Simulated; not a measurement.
# NSnCOH5, PBE: a self-consistent calculation at fixed positions

Program: an electronic-structure code (development build), plane waves with its own PAW datasets. The system is an isolated atom, molecule or cluster in a periodic box.

## Input

Lengths are in Å, energies in eV and positions fractional. Keys for the starting density, mixing and convergence are left out.

```yaml
crystal:
  lattice:
    - [13.273922, 0.0, 0.0]
    - [0.0, 11.339695, 0.0]
    - [0.0, 0.0, 11.649754]
  atoms:
    - { symbol: "N", position: [0.508074765, 0.559210589, 0.418294115], spin: 0.0 }
    - { symbol: Sn, position: [0.442059113, 0.401902909, 0.48223929], spin: -1.0 }
    - { symbol: C, position: [0.617100468, 0.533459636, 0.418981416], spin: 0.0 }
    - { symbol: O, position: [0.661684029, 0.536961664, 0.530651685], spin: 1.0 }
    - { symbol: H, position: [0.492539688, 0.617603992, 0.485090688], spin: 0.0 }
    - { symbol: H, position: [0.338315971, 0.382396008, 0.409621654], spin: 0.0 }
    - { symbol: H, position: [0.421796149, 0.410019814, 0.631125298], spin: 0.0 }
    - { symbol: H, position: [0.645722571, 0.601365262, 0.368874702], spin: 0.0 }
    - { symbol: H, position: [0.640232201, 0.462340277, 0.374680504], spin: 0.0 }
kpoints:
  mp_grid: { grid: [1, 1, 1], shift: [0.0, 0.0, 0.0] }
magnetization:
  spin_polarized: true
scf:
  occupations: { method: fermi_dirac }
hamiltonian:
  pseudopotentials: { kind: paw }
  xc: pbe
basis:
  ecutwfc: 420
```

## Result

- Free energy: -7300.6937 eV per cell, -811.1882 eV per atom (its zero depends on the PAW datasets)
- Energy extrapolated to zero smearing: -7300.6512 eV per cell
- Valence electrons: 34
- k-points at the start of the run: 1
- Spin: collinear
- Total spin moment of the cell: about 0.0 μB

Electrons near each atom are the smooth valence density's integral over a sphere (radii in Å: N 1.02, Sn 1.40, C 1.06, O 0.95, H 0.66). The spheres may overlap, only waves up to 11 Å⁻¹ are summed, and the values aren't ionic charges. The spin moments are the program's own, from other spheres that don't overlap.

| Atom | Electrons | Spin moment, μB |
|---|---|---|
| N 1 | 5.20 | 0.01 |
| Sn 2 | 12.44 | -0.02 |
| C 3 | 4.97 | 0.00 |
| O 4 | 5.57 | 0.42 |
| H 5 | 0.92 | 0.00 |
| H 6 | 0.69 | -0.04 |
| H 7 | 0.63 | -0.04 |
| H 8 | 0.94 | 0.03 |
| H 9 | 0.99 | 0.02 |

Long-wave Fourier components of the smooth valence density, as its integral over the cell times exp(-iG·r), in electrons:

| h k l | d, Å | Re | Im |
|---|---|---|---|
| 1 0 0 | 13.274 | -27.0 | 3.38 |
| 0 0 1 | 11.650 | -30.4 | -5.81 |
| 0 1 0 | 11.340 | -28.9 | -3.84 |
| 1 0 1 | 8.756 | 24.8 | 2.21 |
| 1 0 -1 | 8.756 | 23.5 | -7.82 |
| 1 1 0 | 8.622 | 17.3 | -0.28 |
| 1 -1 0 | 8.622 | 28.2 | -7.93 |
| 0 1 1 | 8.126 | 26.4 | 8.79 |
| 0 1 -1 | 8.126 | 25.3 | -1.15 |
| 1 1 1 | 6.930 | -16.7 | -4.01 |
| 1 1 -1 | 6.930 | -14.1 | 3.40 |
| 1 -1 1 | 6.930 | -25.3 | 2.33 |
| 1 -1 -1 | 6.930 | -25.2 | 12.3 |
| 2 0 0 | 6.637 | 12.0 | -1.03 |

This state isn't known to be the ground state.
